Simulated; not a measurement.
# K2F8Br2, r2SCAN: a self-consistent calculation at fixed positions

Program: an electronic-structure code (development build), plane waves with its own PAW datasets. The cell is strained, with displaced atoms. It was generated, and needn't be a real material.

## Input

Lengths are in Å, energies in eV and positions fractional. Keys for the starting density, mixing and convergence are left out.

```yaml
crystal:
  lattice:
    - [0.014055, 6.194514, -0.028409]
    - [6.191744, 0.014055, 0.00135]
    - [3.101685, 3.129839, -5.520665]
  atoms:
    - { symbol: K, position: [0.279777, 0.245182, 0.497792] }
    - { symbol: K, position: [0.76813, 0.749274, 0.476436] }
    - { symbol: F, position: [0.761553, 0.279062, 0.775701] }
    - { symbol: F, position: [0.266788, 0.441662, 0.747901] }
    - { symbol: F, position: [0.466442, 0.988812, 0.751846] }
    - { symbol: F, position: [0.967708, 0.776123, 0.74051] }
    - { symbol: F, position: [0.731194, 0.527769, 0.28825] }
    - { symbol: F, position: [0.187052, 0.704268, 0.273922] }
    - { symbol: F, position: [0.025379, 0.194882, 0.273692] }
    - { symbol: F, position: [0.534624, 0.043653, 0.248454] }
    - { symbol: Br, position: [0.520501, 0.012843, 0.981216] }
    - { symbol: Br, position: [0.991168, 0.493065, 0.985836] }
kpoints:
  mp_grid: { grid: [4, 4, 3], shift: [0.5, 0.0, 0.5] }
magnetization:
  spin_polarized: false
scf:
  occupations: { method: cold, width: 0.0218 }
  lower_state_search: "off"
hamiltonian:
  pseudopotentials: { kind: paw }
  xc: r2scan
basis:
  ecutwfc: 500
```

## Result

- Free energy: -15144.9265 eV per cell, -1262.0772 eV per atom (its zero depends on the PAW datasets)
- Energy extrapolated to zero smearing: -15144.9265 eV per cell
- Valence electrons: 88
- k-points at the start of the run: 24
- Spin: not polarised

Electrons near each atom are the smooth valence density's integral over a sphere (radii in Å: K 1.40, F 0.96, Br 1.40). The spheres may overlap, only waves up to 11 Å⁻¹ are summed, and the values aren't ionic charges.

| Atom | Electrons |
|---|---|
| K 1 | 7.86 |
| K 2 | 7.89 |
| F 3 | 6.75 |
| F 4 | 6.66 |
| F 5 | 6.70 |
| F 6 | 6.66 |
| F 7 | 6.64 |
| F 8 | 6.65 |
| F 9 | 6.62 |
| F 10 | 6.67 |
| Br 11 | 6.65 |
| Br 12 | 6.06 |

Long-wave Fourier components of the smooth valence density, as its integral over the cell times exp(-iG·r), in electrons:

| h k l | d, Å | Re | Im |
|---|---|---|---|
| 0 0 1 | 5.507 | -7.38 | -0.35 |
| 1 0 1 | 5.420 | 0.66 | -0.86 |
| 0 1 0 | 5.398 | 0.69 | -2.88 |
| 0 1 1 | 5.396 | 3.52 | -2.17 |
| 1 0 0 | 5.378 | 1.17 | 1.63 |
| 1 1 1 | 4.389 | -9.49 | -2.02 |
| 1 -1 0 | 4.369 | -10.5 | -5.43 |
| 1 1 2 | 3.443 | -10.7 | -1.87 |
| 1 -1 1 | 3.434 | -18.3 | 1.74 |
| 1 1 0 | 3.422 | -19.0 | 5.06 |
| 1 -1 -1 | 3.411 | -18.6 | 3.74 |
| 1 0 2 | 3.171 | -5.45 | 1.82 |
| 0 1 -1 | 3.159 | -0.67 | -1.77 |
| 0 1 2 | 3.157 | -0.57 | -1.32 |

This state isn't known to be the ground state.
